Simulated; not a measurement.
# ScNi2B2CoO3Ca2, a composed functional +U: a self-consistent calculation at fixed positions

Program: an electronic-structure code (development build), plane waves with its own PAW datasets. The cell is a stack of two films. It was generated, and needn't be a real material.

## Input

Lengths are in Å, energies in eV and positions fractional. Keys for the starting density, mixing and convergence are left out.

```yaml
crystal:
  lattice:
    - [3.477274, 0.013649, -0.007156]
    - [0.11474, 3.450426, 0.000464]
    - [-0.032887, 0.003092, 15.973077]
  atoms:
    - { symbol: Sc, position: [0.371365, 0.500866, 0.178517] }
    - { symbol: Ni, position: [0.347605, 0.010214, 0.029749] }
    - { symbol: Ni, position: [0.853501, 0.490174, 0.03167] }
    - { symbol: B, position: [0.889495, 0.967388, 0.251073] }
    - { symbol: B, position: [0.864362, 0.965547, 0.103889] }
    - { symbol: Co, position: [0.894515, 0.330895, 0.650088] }
    - { symbol: O, position: [0.396155, 0.836382, 0.658599] }
    - { symbol: O, position: [0.95129, 0.453696, 0.525092] }
    - { symbol: Ca, position: [0.430467, 0.904607, 0.500297] }
    - { symbol: Ca, position: [0.447745, 0.916409, 0.804802] }
    - { symbol: O, position: [0.954801, 0.436513, 0.766059] }
kpoints:
  mp_grid: { grid: [5, 5, 2], shift: [0.5, 0.0, 0.5] }
magnetization:
  spin_polarized: false
scf:
  occupations: { method: fermi_dirac }
  lower_state_search: "off"
hamiltonian:
  pseudopotentials: { kind: paw }
  xc: { exchange: rpbe, correlation: pbe }
  hubbard:
    projectors: all-electron-ortho-atomic
    sites:
      - { species: Co, l: d, u_eff: 5.96 }
      - { species: Ni, l: d, u_eff: 1.1 }
basis:
  ecutwfc: 420
```

## Result

- Free energy: -24620.9648 eV per cell, -2238.2695 eV per atom (its zero depends on the PAW datasets)
- Energy extrapolated to zero smearing: -24620.8687 eV per cell
- Valence electrons: 108
- k-points at the start of the run: 25
- Spin: not polarised

Electrons near each atom are the smooth valence density's integral over a sphere (radii in Å: Sc 1.40, Ni 1.38, B 1.15, Co 1.39, O 0.95, Ca 1.40). The spheres may overlap, only waves up to 11 Å⁻¹ are summed, and the values aren't ionic charges.

| Atom | Electrons |
|---|---|
| Sc 1 | 9.41 |
| Ni 2 | 17.80 |
| Ni 3 | 17.84 |
| B 4 | 2.23 |
| B 5 | 2.80 |
| Co 6 | 16.26 |
| O 7 | 5.48 |
| O 8 | 5.63 |
| Ca 9 | 8.45 |
| Ca 10 | 8.44 |
| O 11 | 5.63 |

Eigenvalues of the Hubbard occupation matrices (for one spin):

- Ni 2 3d: 0.83 0.85 0.89 0.92 0.94
- Ni 3 3d: 0.84 0.84 0.89 0.92 0.94
- Co 6 3d: 0.24 0.47 0.99 1.00 1.00

Long-wave Fourier components of the smooth valence density, as its integral over the cell times exp(-iG·r), in electrons:

| h k l | d, Å | Re | Im |
|---|---|---|---|
| 0 0 1 | 15.973 | 17.1 | 13.4 |
| 0 0 2 | 7.987 | 18.1 | -39.0 |
| 0 0 3 | 5.324 | 16.4 | -17.0 |
| 0 0 4 | 3.993 | 23.1 | -14.9 |
| 1 0 0 | 3.475 | 2.46 | 0.33 |
| 0 1 0 | 3.450 | -6.55 | -5.17 |
| 1 0 -1 | 3.398 | 1.08 | -11.4 |
| 1 0 1 | 3.393 | -11.9 | 3.16 |
| 0 1 1 | 3.373 | 6.80 | 2.46 |
| 0 1 -1 | 3.372 | -3.68 | 1.13 |
| 0 0 5 | 3.195 | 17.0 | -30.6 |
| 1 0 -2 | 3.191 | -4.18 | 7.52 |
| 1 0 2 | 3.182 | 3.21 | -8.13 |
| 0 1 2 | 3.168 | -4.16 | 13.0 |

This state isn't known to be the ground state.
